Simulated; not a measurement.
# Co6Cs2Te6, a composed functional: a self-consistent calculation at fixed positions

Program: an electronic-structure code (development build), plane waves with its own PAW datasets. The cell is a known structure type with other elements put in, then strained and with its atoms displaced. It was generated, and needn't be a real material.

## Input

Lengths are in Å, energies in eV and positions fractional. Keys for the starting density, mixing and convergence are left out.

```yaml
crystal:
  lattice:
    - [9.416481, -0.131182, 0.134298]
    - [-4.821848, 8.118546, 0.004869]
    - [0.060657, 0.03756, 4.296775]
  atoms:
    - { symbol: Co, position: [0.17066, 0.16314, 0.275651] }
    - { symbol: Co, position: [0.989103, 0.162054, 0.696525] }
    - { symbol: Co, position: [0.855341, 0.013543, 0.268691] }
    - { symbol: Co, position: [0.833804, 0.824725, 0.739386] }
    - { symbol: Co, position: [0.001867, 0.816112, 0.237682] }
    - { symbol: Co, position: [0.135678, 0.982176, 0.761885] }
    - { symbol: Cs, position: [0.665187, 0.316785, 0.244021] }
    - { symbol: Cs, position: [0.326174, 0.659269, 0.787884] }
    - { symbol: Te, position: [0.028322, 0.369182, 0.241898] }
    - { symbol: Te, position: [0.678303, 0.062416, 0.728271] }
    - { symbol: Te, position: [0.666499, 0.717365, 0.253991] }
    - { symbol: Te, position: [0.949853, 0.640961, 0.732558] }
    - { symbol: Te, position: [0.290067, 0.914012, 0.274324] }
    - { symbol: Te, position: [0.348716, 0.303579, 0.776443] }
kpoints:
  mp_grid: { grid: [3, 3, 4], shift: [0.5, 0.5, 0.0] }
magnetization:
  spin_polarized: false
scf:
  occupations: { method: fermi_dirac, width: 0.0254 }
  lower_state_search: "off"
hamiltonian:
  pseudopotentials: { kind: paw }
  xc: { exchange: r2scan, correlation: pbesol }
basis:
  ecutwfc: 500
```

## Result

- Free energy: -84230.1023 eV per cell, -6016.4359 eV per atom (its zero depends on the PAW datasets)
- Energy extrapolated to zero smearing: -84230.0800 eV per cell
- Valence electrons: 216
- k-points at the start of the run: 19
- Spin: not polarised

Electrons near each atom are the smooth valence density's integral over a sphere (radii in Å: Co 1.39, Cs 1.40, Te 1.40). The spheres may overlap, only waves up to 11 Å⁻¹ are summed, and the values aren't ionic charges.

| Atom | Electrons |
|---|---|
| Co 1 | 16.55 |
| Co 2 | 16.65 |
| Co 3 | 16.70 |
| Co 4 | 16.78 |
| Co 5 | 16.87 |
| Co 6 | 16.63 |
| Cs 7 | 6.79 |
| Cs 8 | 6.79 |
| Te 9 | 14.16 |
| Te 10 | 14.17 |
| Te 11 | 14.28 |
| Te 12 | 14.24 |
| Te 13 | 14.18 |
| Te 14 | 14.19 |

Long-wave Fourier components of the smooth valence density, as its integral over the cell times exp(-iG·r), in electrons:

| h k l | d, Å | Re | Im |
|---|---|---|---|
| 1 -1 0 | 8.227 | 49.7 | -2.95 |
| 0 1 0 | 8.050 | 55.0 | 4.53 |
| 1 0 0 | 8.026 | 64.1 | 2.77 |
| 1 -2 0 | 4.720 | -11.0 | -0.78 |
| 2 -1 0 | 4.705 | -5.57 | -3.33 |
| 1 1 0 | 4.606 | -3.02 | 4.75 |
| 0 0 1 | 4.295 | -8.71 | -0.87 |
| 2 -2 0 | 4.114 | 2.93 | -3.57 |
| 0 2 0 | 4.025 | -17.3 | 1.62 |
| 2 0 0 | 4.013 | -3.43 | 1.67 |
| 1 0 1 | 3.841 | -10.2 | -6.92 |
| 1 -1 1 | 3.832 | 0.86 | -1.96 |
| 0 1 1 | 3.818 | -3.92 | 3.28 |
| 1 -1 -1 | 3.783 | -4.56 | -8.44 |

This state isn't known to be the ground state.
